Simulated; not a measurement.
# O8Cr2Nd2, a composed functional: a self-consistent calculation at fixed positions

Program: an electronic-structure code (development build), plane waves with its own PAW datasets. The cell is a slab in vacuum. It was generated, and needn't be a real material.

## Input

Lengths are in Å, energies in eV and positions fractional. Keys for the starting density, mixing and convergence are left out.

```yaml
crystal:
  lattice:
    - [6.039261, 0.0, 0.0]
    - [-2.634684, -5.4762, 0.0]
    - [0.0, 0.0, 21.3438555]
  atoms:
    - { symbol: O, position: [0.158337, 0.583411, 0.39824108] }
    - { symbol: O, position: [0.16038, 0.082954, 0.43398155] }
    - { symbol: O, position: [0.833275, 0.893402, 0.55842638] }
    - { symbol: O, position: [0.328848, 0.891642, 0.52207156] }
    - { symbol: O, position: [0.67746, 0.247518, 0.43299913] }
    - { symbol: O, position: [0.003517, 0.428066, 0.55763747] }
    - { symbol: O, position: [0.498241, 0.415981, 0.52145179] }
    - { symbol: O, position: [0.689046, 0.744418, 0.39941429] }
    - { symbol: Cr, position: [0.913613, 0.163611, 0.60175892] }
    - { symbol: Cr, position: [0.418656, 0.156375, 0.47686687] }
    - { symbol: Nd, position: [0.904917, 0.663673, 0.47662126] }
    - { symbol: Nd, position: [0.421556, 0.655303, 0.60054579] }
kpoints:
  mp_grid: { grid: [4, 4, 1], shift: [0.5, 0.5, 0.0] }
magnetization:
  spin_polarized: false
scf:
  occupations: { method: fermi_dirac, width: 0.0128 }
  lower_state_search: "off"
hamiltonian:
  pseudopotentials: { kind: paw }
  xc:
    exchange: { pbe: { weight: 1.0, kappa: 0.63, mu: 0.1623 } }
    correlation: lda
efield:
  axis: 3
  dipole_correction: true
  amplitude: -0.196
basis:
  ecutwfc: 420
```

## Result

- Free energy: -25987.9674 eV per cell, -2165.6639 eV per atom (its zero depends on the PAW datasets)
- Energy extrapolated to zero smearing: -25987.9507 eV per cell
- Valence electrons: 104
- k-points at the start of the run: 8
- Spin: not polarised

Electrons near each atom are the smooth valence density's integral over a sphere (radii in Å: O 0.95, Cr 1.40, Nd 1.40). The spheres may overlap, only waves up to 11 Å⁻¹ are summed, and the values aren't ionic charges.

| Atom | Electrons |
|---|---|
| O 1 | 5.20 |
| O 2 | 5.54 |
| O 3 | 5.67 |
| O 4 | 5.67 |
| O 5 | 5.55 |
| O 6 | 5.66 |
| O 7 | 5.71 |
| O 8 | 5.25 |
| Cr 9 | 14.13 |
| Cr 10 | 15.80 |
| Nd 11 | 11.47 |
| Nd 12 | 11.48 |

Long-wave Fourier components of the smooth valence density, as its integral over the cell times exp(-iG·r), in electrons:

| h k l | d, Å | Re | Im |
|---|---|---|---|
| 0 0 1 | 21.344 | -92.9 | 6.12 |
| 0 0 2 | 10.672 | 64.3 | -8.51 |
| 0 0 3 | 7.115 | -29.5 | 6.00 |
| 0 1 0 | 5.476 | 0.35 | -0.88 |
| 1 0 0 | 5.442 | 1.05 | 1.90 |
| 0 0 4 | 5.336 | 0.52 | -0.25 |
| 0 1 1 | 5.304 | 1.31 | 2.42 |
| 0 1 -1 | 5.304 | -3.00 | 0.53 |
| 1 0 1 | 5.273 | -1.43 | 0.90 |
| 1 0 -1 | 5.273 | 1.34 | -3.30 |
| 1 -1 0 | 5.129 | 0.79 | -0.49 |
| 1 -1 1 | 4.987 | -17.0 | 5.83 |
| 1 -1 -1 | 4.987 | 15.8 | 4.60 |
| 0 1 2 | 4.872 | -0.39 | -3.75 |

This state isn't known to be the ground state.
